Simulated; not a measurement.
# SrCrO3, HSE06: a self-consistent calculation at fixed positions

Program: an electronic-structure code (development build), plane waves with its own PAW datasets. The cell is a known structure type with other elements put in, at an estimated volume. It was generated, and needn't be a real material.

## Input

Lengths are in Å, energies in eV and positions fractional. Keys for the starting density, mixing and convergence are left out.

```yaml
crystal:
  lattice:
    - [3.900051, 0.0, 0.0]
    - [0.0, 3.900051, 0.0]
    - [0.0, 0.0, 3.900051]
  atoms:
    - { symbol: Sr, position: [0.0, 0.0, 0.0], spin: 0.0 }
    - { symbol: Cr, position: [0.5, 0.5, 0.5], spin: 3.0 }
    - { symbol: O, position: [0.0, 0.5, 0.5], spin: 0.0 }
    - { symbol: O, position: [0.5, 0.0, 0.5], spin: 0.0 }
    - { symbol: O, position: [0.5, 0.5, 0.0], spin: 0.0 }
kpoints:
  mp_grid: { grid: [3, 3, 3], shift: [0, 0, 0] }
magnetization:
  spin_polarized: true
scf:
  occupations: { method: fermi_dirac }
hamiltonian:
  pseudopotentials: { kind: paw }
  xc: hse06
basis:
  ecutwfc: 420
```

## Result

The hybrid ran on the mesh above. Its free energy and density were then corrected to a 5×5×5 mesh, by adding the change that a PBE run showed between the two meshes.

- Free energy: -8629.4138 eV per cell, -1725.8828 eV per atom (its zero depends on the PAW datasets)
- Valence electrons: 42
- Spin: collinear
- Total spin moment of the cell: about 2.0 μB

Electrons near each atom are the smooth valence density's integral over a sphere (radii in Å: Sr 1.40, Cr 1.40, O 0.95). The spheres may overlap, only waves up to 11 Å⁻¹ are summed, and the values aren't ionic charges. The spin moments are the program's own, from other spheres that don't overlap.

| Atom | Electrons | Spin moment, μB |
|---|---|---|
| Sr 1 | 8.03 | 0.00 |
| Cr 2 | 14.20 | 1.76 |
| O 3 | 5.73 | -0.02 |
| O 4 | 5.73 | -0.02 |
| O 5 | 5.73 | -0.02 |

Long-wave Fourier components of the smooth valence density, as its integral over the cell times exp(-iG·r), in electrons:

| h k l | d, Å | Re | Im |
|---|---|---|---|
| 0 0 1 | 3.900 | -9.63 | 0.00 |
| 0 1 0 | 3.900 | -9.63 | 0.00 |
| 1 0 0 | 3.900 | -9.63 | 0.00 |
| 0 1 1 | 2.758 | 8.52 | 0.00 |
| 0 1 -1 | 2.758 | 8.45 | 0.00 |
| 1 0 1 | 2.758 | 8.45 | 0.00 |
| 1 0 -1 | 2.758 | 8.52 | 0.00 |
| 1 1 0 | 2.758 | 8.45 | 0.00 |
| 1 -1 0 | 2.758 | 8.52 | 0.00 |
| 1 1 1 | 2.252 | 6.26 | 0.00 |
| 1 1 -1 | 2.252 | 6.26 | 0.00 |
| 1 -1 1 | 2.252 | 6.26 | 0.00 |
| 1 -1 -1 | 2.252 | 6.25 | 0.00 |
| 0 0 2 | 1.950 | 17.2 | 0.00 |

This state isn't known to be the ground state. A hybrid can settle in a wrong state on a partly filled d or f shell, so these values are doubtful.
